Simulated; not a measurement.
# Si4Hf4Pt4, r2SCAN: a self-consistent calculation at fixed positions

Program: an electronic-structure code (development build), plane waves with its own PAW datasets. The cell is strained, with displaced atoms. It was generated, and needn't be a real material.

## Input

Lengths are in Å, energies in eV and positions fractional. Keys for the starting density, mixing and convergence are left out.

```yaml
crystal:
  lattice:
    - [6.635273, -0.001891, -0.002307]
    - [-0.001121, 3.927248, -0.003042]
    - [-0.002644, -0.005879, 7.610588]
  atoms:
    - { symbol: Si, position: [0.767851, 0.26196, 0.625595] }
    - { symbol: Si, position: [0.728302, 0.749404, 0.130765] }
    - { symbol: Si, position: [0.256626, 0.250027, 0.872762] }
    - { symbol: Si, position: [0.233423, 0.752013, 0.372931] }
    - { symbol: Hf, position: [0.022363, 0.260556, 0.186735] }
    - { symbol: Hf, position: [0.480874, 0.748197, 0.679495] }
    - { symbol: Hf, position: [0.529264, 0.242498, 0.302677] }
    - { symbol: Hf, position: [0.972097, 0.76267, 0.81248] }
    - { symbol: Pt, position: [0.145018, 0.255585, 0.551788] }
    - { symbol: Pt, position: [0.364095, 0.755818, 0.054504] }
    - { symbol: Pt, position: [0.634819, 0.26677, 0.944532] }
    - { symbol: Pt, position: [0.849086, 0.757835, 0.437866] }
kpoints:
  mp_grid: { grid: [3, 5, 3], shift: [0.0, 0.0, 0.5] }
magnetization:
  spin_polarized: false
scf:
  occupations: { method: gaussian, width: 0.0164 }
  lower_state_search: "off"
hamiltonian:
  pseudopotentials: { kind: paw }
  xc: r2scan
basis:
  ecutwfc: 500
```

## Result

- Free energy: -115648.8811 eV per cell, -9637.4068 eV per atom (its zero depends on the PAW datasets)
- Energy extrapolated to zero smearing: -115648.8805 eV per cell
- Valence electrons: 192
- k-points at the start of the run: 23
- Spin: not polarised

Electrons near each atom are the smooth valence density's integral over a sphere (radii in Å: Si 1.40, Hf 1.40, Pt 1.40). The spheres may overlap, only waves up to 11 Å⁻¹ are summed, and the values aren't ionic charges.

| Atom | Electrons |
|---|---|
| Si 1 | 3.82 |
| Si 2 | 3.94 |
| Si 3 | 3.78 |
| Si 4 | 3.81 |
| Hf 5 | 23.93 |
| Hf 6 | 23.91 |
| Hf 7 | 23.99 |
| Hf 8 | 23.93 |
| Pt 9 | 17.27 |
| Pt 10 | 17.29 |
| Pt 11 | 17.28 |
| Pt 12 | 17.29 |

Long-wave Fourier components of the smooth valence density, as the integral over the cell of the density times exp(-iG·r), in electrons:

| h k l | d, Å | Re | Im |
|---|---|---|---|
| 0 0 1 | 7.611 | 0.47 | -1.97 |
| 1 0 0 | 6.635 | -1.90 | 2.56 |
| 1 0 -1 | 5.003 | -3.14 | -0.47 |
| 1 0 1 | 5.000 | -1.84 | 0.30 |
| 0 1 0 | 3.927 | 0.13 | 0.06 |
| 0 0 2 | 3.805 | -16.7 | -1.92 |
| 0 1 -1 | 3.492 | 47.7 | -2.16 |
| 0 1 1 | 3.488 | -49.6 | -1.27 |
| 1 -1 0 | 3.381 | 1.65 | 0.81 |
| 1 1 0 | 3.379 | -1.23 | -0.79 |
| 2 0 0 | 3.318 | 55.0 | -1.58 |
| 1 0 -2 | 3.302 | 24.9 | -5.82 |
| 1 0 2 | 3.300 | -27.1 | 0.82 |
| 1 -1 1 | 3.091 | -24.0 | 0.71 |

This state isn't known to be the ground state.
